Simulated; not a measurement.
# Er3In3Pd3, a composed functional: a self-consistent calculation at fixed positions

Program: an electronic-structure code (development build), plane waves with its own PAW datasets. The cell is a known structure type with other elements put in, at an estimated volume. It was generated, and needn't be a real material.

## Input

Lengths are in Å, energies in eV and positions fractional. Keys for the starting density, mixing and convergence are left out.

```yaml
crystal:
  lattice:
    - [7.52554, 0.0, 0.0]
    - [-3.76277, 6.517309, 0.0]
    - [0.0, 0.0, 3.871243]
  atoms:
    - { symbol: Er, position: [0.59458, 0.0, 0.5] }
    - { symbol: Er, position: [0.40542, 0.40542, 0.5] }
    - { symbol: Er, position: [0.0, 0.59458, 0.5] }
    - { symbol: In, position: [0.25803, 0.0, 0.0] }
    - { symbol: In, position: [0.74197, 0.74197, 0.0] }
    - { symbol: In, position: [0.0, 0.25803, 0.0] }
    - { symbol: Pd, position: [0.3333, 0.6667, 0.0] }
    - { symbol: Pd, position: [0.6667, 0.3333, 0.0] }
    - { symbol: Pd, position: [0.0, 0.0, 0.5] }
kpoints:
  mp_grid: { grid: [3, 3, 5], shift: [0.0, 0.0, 0.5] }
magnetization:
  spin_polarized: false
scf:
  occupations: { method: fermi_dirac, width: 0.0422 }
hamiltonian:
  pseudopotentials: { kind: paw }
  xc: { exchange: r2scan, correlation: pbe }
basis:
  ecutwfc: 500
```

## Result

- Free energy: -74080.7337 eV per cell, -8231.1926 eV per atom (its zero depends on the PAW datasets)
- Energy extrapolated to zero smearing: -74080.5429 eV per cell
- Valence electrons: 159
- k-points at the start of the run: 23 (the crystal's symmetry wasn't imposed)
- Spin: not polarised

Electrons near each atom are the smooth valence density's integral over a sphere (radii in Å: Er 1.40, In 1.40, Pd 1.40). The spheres may overlap, only waves up to 11 Å⁻¹ are summed, and the values aren't ionic charges.

| Atom | Electrons |
|---|---|
| Er 1 | 19.98 |
| Er 2 | 19.98 |
| Er 3 | 19.98 |
| In 4 | 11.61 |
| In 5 | 11.61 |
| In 6 | 11.61 |
| Pd 7 | 17.41 |
| Pd 8 | 17.41 |
| Pd 9 | 17.50 |

Long-wave Fourier components of the smooth valence density, as its integral over the cell times exp(-iG·r), in electrons:

| h k l | d, Å | Re | Im |
|---|---|---|---|
| 0 1 0 | 6.517 | -2.74 | 0.00 |
| 1 0 0 | 6.517 | -2.74 | 0.00 |
| 1 -1 0 | 6.517 | -2.76 | 0.00 |
| 0 0 1 | 3.871 | -8.69 | 0.00 |
| 1 1 0 | 3.763 | 9.71 | 14.8 |
| 1 -2 0 | 3.763 | 9.70 | 14.8 |
| 2 -1 0 | 3.763 | 9.71 | -14.8 |
| 0 1 1 | 3.328 | -7.77 | 0.00 |
| 0 1 -1 | 3.328 | -7.77 | 0.00 |
| 1 0 1 | 3.328 | -7.76 | 0.00 |
| 1 0 -1 | 3.328 | -7.76 | 0.00 |
| 1 -1 1 | 3.328 | -7.77 | 0.00 |
| 1 -1 -1 | 3.328 | -7.77 | 0.00 |
| 0 2 0 | 3.259 | 18.6 | -0.01 |

This state isn't known to be the ground state.
